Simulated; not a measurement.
# F6ScH, a composed functional: a self-consistent calculation at fixed positions

Program: an electronic-structure code (development build), plane waves with its own PAW datasets. The cell is a known structure type with other elements put in, at an estimated volume. It was generated, and needn't be a real material.

## Input

Lengths are in Å, energies in eV and positions fractional. Keys for the starting density, mixing and convergence are left out.

```yaml
crystal:
  lattice:
    - [0.0, 3.809755, 3.809755]
    - [3.809755, 0.0, 3.809755]
    - [3.809755, 3.809755, 0.0]
  atoms:
    - { symbol: F, position: [0.75, 0.25, 0.25] }
    - { symbol: F, position: [0.25, 0.75, 0.25] }
    - { symbol: F, position: [0.25, 0.75, 0.75] }
    - { symbol: F, position: [0.75, 0.25, 0.75] }
    - { symbol: F, position: [0.25, 0.25, 0.75] }
    - { symbol: F, position: [0.75, 0.75, 0.25] }
    - { symbol: Sc, position: [0.5, 0.5, 0.5] }
    - { symbol: H, position: [0.0, 0.0, 0.0] }
kpoints:
  mp_grid: { grid: [4, 4, 4], shift: [0.0, 0.0, 0.0] }
magnetization:
  spin_polarized: false
scf:
  occupations: { method: gaussian, width: 0.0427 }
  lower_state_search: "off"
hamiltonian:
  pseudopotentials: { kind: paw }
  xc: { exchange: { b88: 0.39, rpw86: 0.61 }, correlation: lda }
basis:
  ecutwfc: 420
```

## Result

- Free energy: -7120.1095 eV per cell, -890.0137 eV per atom (its zero depends on the PAW datasets)
- Energy extrapolated to zero smearing: -7120.1055 eV per cell
- Valence electrons: 54
- k-points at the start of the run: 8
- Spin: not polarised

Electrons near each atom are the smooth valence density's integral over a sphere (radii in Å: F 0.96, Sc 1.40, H 0.66). The spheres may overlap, only waves up to 11 Å⁻¹ are summed, and the values aren't ionic charges.

| Atom | Electrons |
|---|---|
| F 1 | 6.60 |
| F 2 | 6.60 |
| F 3 | 6.60 |
| F 4 | 6.60 |
| F 5 | 6.60 |
| F 6 | 6.60 |
| Sc 7 | 11.06 |
| H 8 | 0.24 |

Long-wave Fourier components of the smooth valence density, as its integral over the cell times exp(-iG·r), in electrons:

| h k l | d, Å | Re | Im |
|---|---|---|---|
| 0 1 0 | 4.399 | -7.44 | 0.00 |
| 1 0 0 | 4.399 | -7.44 | 0.00 |
| 1 1 1 | 4.399 | -7.44 | 0.00 |
| 0 0 1 | 4.399 | -7.44 | 0.00 |
| 0 1 1 | 3.810 | 19.8 | 0.00 |
| 1 0 1 | 3.810 | 19.8 | 0.00 |
| 1 1 0 | 3.810 | 19.8 | 0.00 |
| 1 1 2 | 2.694 | -4.15 | 0.00 |
| 1 2 1 | 2.694 | -4.15 | 0.00 |
| 1 -1 0 | 2.694 | -4.15 | 0.00 |
| 2 1 1 | 2.694 | -4.15 | 0.00 |
| 0 1 -1 | 2.694 | -4.15 | 0.00 |
| 1 0 -1 | 2.694 | -4.15 | 0.00 |
| 0 2 1 | 2.297 | -4.72 | 0.00 |

This state isn't known to be the ground state.
